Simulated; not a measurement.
# In2O2Br2, a composed functional: a self-consistent calculation at fixed positions

Program: an electronic-structure code (development build), plane waves with its own PAW datasets. The cell is a known structure type with other elements put in, at an estimated volume. It was generated, and needn't be a real material.

## Input

Lengths are in Å, energies in eV and positions fractional. Keys for the starting density, mixing and convergence are left out.

```yaml
crystal:
  lattice:
    - [3.755245, 0.0, 0.0]
    - [0.0, 3.755245, 0.0]
    - [0.0, 0.0, 7.769142]
  atoms:
    - { symbol: In, position: [0.0, 0.5, 0.153] }
    - { symbol: In, position: [0.5, 0.0, 0.847] }
    - { symbol: O, position: [0.0, 0.0, 0.0] }
    - { symbol: O, position: [0.5, 0.5, 0.0] }
    - { symbol: Br, position: [0.0, 0.5, 0.65] }
    - { symbol: Br, position: [0.5, 0.0, 0.35] }
kpoints:
  mp_grid: { grid: [3, 3, 2], shift: [0, 0, 0] }
magnetization:
  spin_polarized: false
scf:
  occupations: { method: fermi_dirac }
hamiltonian:
  pseudopotentials: { kind: paw }
  xc: { preset: r2scan0, exx: 0.378 }
basis:
  ecutwfc: 500
```

## Result

The hybrid ran on the mesh above. Its free energy and density were then corrected to a 5×5×3 mesh, by adding the change that an r2SCAN run showed between the two meshes.

- Free energy: -17944.7102 eV per cell, -2990.7850 eV per atom (its zero depends on the PAW datasets)
- Valence electrons: 52
- k-points at the start of the run: 6
- Spin: not polarised

Electrons near each atom are the smooth valence density's integral over a sphere (radii in Å: In 1.40, O 0.95, Br 1.40). The spheres may overlap, only waves up to 11 Å⁻¹ are summed, and the values aren't ionic charges.

| Atom | Electrons |
|---|---|
| In 1 | 11.21 |
| In 2 | 11.21 |
| O 3 | 5.74 |
| O 4 | 5.74 |
| Br 5 | 6.10 |
| Br 6 | 6.10 |

Long-wave Fourier components of the smooth valence density, as the integral over the cell of the density times exp(-iG·r), in electrons:

| h k l | d, Å | Re | Im |
|---|---|---|---|
| 0 0 1 | 7.769 | 17.8 | 0.00 |
| 0 0 2 | 3.885 | 1.82 | 0.00 |
| 0 1 1 | 3.381 | 0.00 | 7.65 |
| 0 1 -1 | 3.381 | 0.00 | -7.65 |
| 1 0 1 | 3.381 | 0.00 | -7.65 |
| 1 0 -1 | 3.381 | 0.00 | 7.65 |
| 0 1 2 | 2.700 | 0.00 | 17.2 |
| 0 1 -2 | 2.700 | 0.00 | -17.2 |
| 1 0 2 | 2.700 | 0.00 | -17.2 |
| 1 0 -2 | 2.700 | 0.00 | 17.2 |
| 1 1 0 | 2.655 | -9.39 | 0.00 |
| 1 -1 0 | 2.655 | -9.39 | 0.00 |
| 0 0 3 | 2.590 | -0.73 | 0.00 |
| 1 1 1 | 2.513 | 2.90 | 0.00 |

This state isn't known to be the ground state.
